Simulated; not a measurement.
# Lu2Si2O7, r2SCAN: a self-consistent calculation at fixed positions

Program: an electronic-structure code (development build), plane waves with its own PAW datasets. The cell is a slab in vacuum. It was generated, and needn't be a real material.

## Input

Lengths are in Å, energies in eV and positions fractional. Keys for the starting density, mixing and convergence are left out.

```yaml
crystal:
  lattice:
    - [4.673099, 0.0, 0.0]
    - [0.671138, 5.559197, 0.0]
    - [0.0, 0.0, 21.98825576]
  atoms:
    - { symbol: Lu, position: [0.162117, 0.109851, 0.55159337] }
    - { symbol: Lu, position: [0.077987, 0.584615, 0.455737] }
    - { symbol: Si, position: [0.609531, 0.140228, 0.43019819] }
    - { symbol: Si, position: [0.632338, 0.549595, 0.56889619] }
    - { symbol: O, position: [0.484548, 0.97969, 0.38657] }
    - { symbol: O, position: [0.357386, 0.266898, 0.48155628] }
    - { symbol: O, position: [0.838812, 0.392412, 0.53558885] }
    - { symbol: O, position: [0.848213, 0.374252, 0.40381734] }
    - { symbol: O, position: [0.373911, 0.739846, 0.53709032] }
    - { symbol: O, position: [0.438886, 0.327096, 0.61343] }
    - { symbol: O, position: [0.859044, 0.949538, 0.47776426] }
kpoints:
  mp_grid: { grid: [4, 3, 1], shift: [0.5, 0.0, 0.0] }
magnetization:
  spin_polarized: false
scf:
  occupations: { method: fermi_dirac }
  lower_state_search: "off"
hamiltonian:
  pseudopotentials: { kind: paw }
  xc: r2scan
efield:
  axis: 3
  dipole_correction: true
basis:
  ecutwfc: 500
```

## Result

- Free energy: -34753.6778 eV per cell, -3159.4253 eV per atom (its zero depends on the PAW datasets)
- Energy extrapolated to zero smearing: -34753.6214 eV per cell
- Valence electrons: 100
- k-points at the start of the run: 6
- Spin: not polarised

Electrons near each atom are the smooth valence density's integral over a sphere (radii in Å: Lu 1.40, Si 1.40, O 0.95). The spheres may overlap, only waves up to 11 Å⁻¹ are summed, and the values aren't ionic charges.

| Atom | Electrons |
|---|---|
| Lu 1 | 23.07 |
| Lu 2 | 22.99 |
| Si 3 | 6.10 |
| Si 4 | 6.11 |
| O 5 | 5.81 |
| O 6 | 5.91 |
| O 7 | 6.05 |
| O 8 | 5.67 |
| O 9 | 5.80 |
| O 10 | 5.59 |
| O 11 | 5.74 |

Long-wave Fourier components of the smooth valence density, as its integral over the cell times exp(-iG·r), in electrons:

| h k l | d, Å | Re | Im |
|---|---|---|---|
| 0 0 1 | 21.988 | -91.7 | -1.26 |
| 0 0 2 | 10.994 | 69.8 | 1.65 |
| 0 0 3 | 7.329 | -41.9 | -0.76 |
| 0 1 0 | 5.559 | -3.67 | -14.3 |
| 0 0 4 | 5.497 | 16.4 | -1.13 |
| 0 1 1 | 5.390 | 10.5 | 15.7 |
| 0 1 -1 | 5.390 | -3.24 | 8.28 |
| 0 1 2 | 4.961 | -15.6 | -14.9 |
| 0 1 -2 | 4.961 | 8.58 | 2.56 |
| 1 0 0 | 4.639 | 17.6 | -21.9 |
| 1 0 1 | 4.540 | -12.2 | 17.5 |
| 1 0 -1 | 4.540 | -25.1 | 24.4 |
| 0 1 3 | 4.429 | 17.8 | 14.5 |
| 0 1 -3 | 4.429 | -11.7 | -15.8 |

This state isn't known to be the ground state.
